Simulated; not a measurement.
# Cu4CAs2, r2SCAN: a self-consistent calculation at fixed positions

Program: an electronic-structure code (development build), plane waves with its own PAW datasets. The cell is a known structure type with other elements put in, at an estimated volume. It was generated, and needn't be a real material.

## Input

Lengths are in Å, energies in eV and positions fractional. Keys for the starting density, mixing and convergence are left out.

```yaml
crystal:
  lattice:
    - [3.916738, 0.0, 0.0]
    - [-1.958369, 3.392, 0.0]
    - [-1.958369, 1.130667, 7.226723]
  atoms:
    - { symbol: Cu, position: [0.4378, 0.5622, 0.3134] }
    - { symbol: Cu, position: [0.5622, 0.4378, 0.6866] }
    - { symbol: Cu, position: [0.1435, 0.8565, 0.4305] }
    - { symbol: Cu, position: [0.8565, 0.1435, 0.5695] }
    - { symbol: C, position: [0.0, 0.0, 0.0] }
    - { symbol: As, position: [0.2493, 0.7507, 0.7479] }
    - { symbol: As, position: [0.7507, 0.2493, 0.2521] }
kpoints:
  mp_grid: { grid: [5, 5, 3], shift: [0.5, 0.5, 0.5] }
magnetization:
  spin_polarized: false
scf:
  occupations: { method: gaussian, width: 0.0255 }
  lower_state_search: "off"
hamiltonian:
  pseudopotentials: { kind: paw }
  xc: r2scan
basis:
  ecutwfc: 500
```

## Result

- Free energy: -36498.3678 eV per cell, -5214.0525 eV per atom (its zero depends on the PAW datasets)
- Energy extrapolated to zero smearing: -36498.3670 eV per cell
- Valence electrons: 110
- k-points at the start of the run: 24
- Spin: not polarised

Electrons near each atom are the smooth valence density's integral over a sphere (radii in Å: Cu 1.40, C 1.06, As 1.40). The spheres may overlap, only waves up to 11 Å⁻¹ are summed, and the values aren't ionic charges.

| Atom | Electrons |
|---|---|
| Cu 1 | 19.05 |
| Cu 2 | 19.05 |
| Cu 3 | 19.09 |
| Cu 4 | 19.09 |
| C 5 | 2.96 |
| As 6 | 14.40 |
| As 7 | 14.40 |

Long-wave Fourier components of the smooth valence density, as its integral over the cell times exp(-iG·r), in electrons:

| h k l | d, Å | Re | Im |
|---|---|---|---|
| 0 0 1 | 7.227 | -43.3 | 0.00 |
| 0 0 2 | 3.613 | -21.3 | 0.00 |
| 0 1 0 | 3.351 | -6.78 | 0.00 |
| 1 -1 -1 | 3.351 | -6.79 | 0.00 |
| 1 0 0 | 3.351 | -6.78 | 0.00 |
| 0 1 1 | 3.237 | -4.31 | 0.00 |
| 1 -1 0 | 3.237 | -4.31 | 0.00 |
| 1 0 -1 | 3.237 | -4.31 | 0.00 |
| 0 1 -1 | 2.875 | -3.75 | 0.00 |
| 1 0 1 | 2.875 | -3.75 | 0.00 |
| 1 -1 -2 | 2.875 | -3.76 | 0.00 |
| 0 1 2 | 2.672 | 6.96 | 0.00 |
| 1 0 -2 | 2.672 | 6.96 | 0.00 |
| 1 -1 1 | 2.672 | 6.96 | 0.00 |

This state isn't known to be the ground state.
